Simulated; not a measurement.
# Cr2O2Br2, PBE +U with spin-orbit coupling: a self-consistent calculation at fixed positions

Program: an electronic-structure code (development build), plane waves with its own PAW datasets. The cell is strained, with displaced atoms. It was generated, and needn't be a real material.

## Input

Lengths are in Å, energies in eV and positions fractional. Keys for the starting density, mixing and convergence are left out.

```yaml
crystal:
  lattice:
    - [3.737282, 0.013479, 0.027999]
    - [0.011277, 3.120218, -0.017775]
    - [0.060593, -0.045977, 8.072519]
  atoms:
    - { symbol: Cr, position: [0.215152, 0.219855, 0.116585], spin: 3, spin_axis: [0.00751, -0.0057, 0.99996] }
    - { symbol: Cr, position: [0.639817, 0.733552, 0.879754], spin: 3, spin_axis: [0.00751, -0.0057, 0.99996] }
    - { symbol: O, position: [0.222087, 0.771576, 0.947152] }
    - { symbol: O, position: [0.722965, 0.191644, 0.045606] }
    - { symbol: Br, position: [0.230052, 0.713127, 0.315869] }
    - { symbol: Br, position: [0.730884, 0.279483, 0.691676] }
kpoints:
  mp_grid: { grid: [5, 6, 3], shift: [0.0, 0.5, 0.5] }
magnetization:
  noncollinear: true
  spin_orbit: true
scf:
  occupations: { method: fermi_dirac }
hamiltonian:
  pseudopotentials: { kind: paw_fr }
  xc: pbe
  hubbard:
    projectors: all-electron-ortho-atomic
    sites: [{ species: Cr, l: d, u_eff: 6.32 }]
basis:
  ecutwfc: 420
```

## Result

- Free energy: -13450.3022 eV per cell, -2241.7170 eV per atom (its zero depends on the PAW datasets)
- Energy extrapolated to zero smearing: -13450.3021 eV per cell
- Valence electrons: 54
- k-points at the start of the run: 90
- Spin: spinor wavefunctions
- Total spin moment of the cell: about (2.8, -0.8, 5.3) μB

Electrons near each atom are the smooth valence density's integral over a sphere (radii in Å: Cr 1.40, O 0.95, Br 1.40). The spheres may overlap, only waves up to 11 Å⁻¹ are summed, and the values aren't ionic charges. The spin moments are the program's own, under a smooth weight round each atom that overlaps its neighbours', so an atom can show some of a neighbour's spin and they needn't add up to the total.

| Atom | Electrons | Spin moment (x, y, z), μB |
|---|---|---|
| Cr 1 | 14.16 | 1.29, -0.35, 2.43 |
| Cr 2 | 14.87 | 1.20, -0.34, 2.31 |
| O 3 | 5.92 | 0.26, -0.07, 0.50 |
| O 4 | 5.80 | 0.19, -0.05, 0.36 |
| Br 5 | 6.42 | 0.03, -0.01, 0.05 |
| Br 6 | 6.52 | 0.04, -0.01, 0.08 |

Eigenvalues of the Hubbard occupation matrices (spin and orbital together):

- Cr 1 3d: 0.07 0.07 0.09 0.20 0.25 0.36 0.44 0.98 0.99 0.99
- Cr 2 3d: 0.07 0.10 0.12 0.24 0.27 0.37 0.41 0.97 0.98 0.99

Long-wave Fourier components of the smooth valence density, as its integral over the cell times exp(-iG·r), in electrons:

| h k l | d, Å | Re | Im |
|---|---|---|---|
| 0 0 1 | 8.071 | 25.5 | 0.57 |
| 0 0 2 | 4.036 | 4.00 | 0.74 |
| 1 0 0 | 3.737 | -4.41 | -2.10 |
| 1 0 1 | 3.411 | -18.4 | -7.56 |
| 1 0 -1 | 3.372 | 12.2 | 4.69 |
| 0 1 0 | 3.120 | 1.79 | 0.38 |
| 0 1 -1 | 2.921 | 12.9 | 1.99 |
| 0 1 1 | 2.899 | -6.70 | -1.91 |
| 1 0 2 | 2.763 | -7.28 | -6.64 |
| 1 0 -2 | 2.722 | 7.02 | 5.74 |
| 0 0 3 | 2.691 | -1.49 | -0.30 |
| 0 1 -2 | 2.482 | 25.2 | 2.65 |
| 0 1 2 | 2.455 | -20.4 | -3.07 |
| 1 1 0 | 2.404 | -2.43 | -6.25 |

This state isn't known to be the ground state.
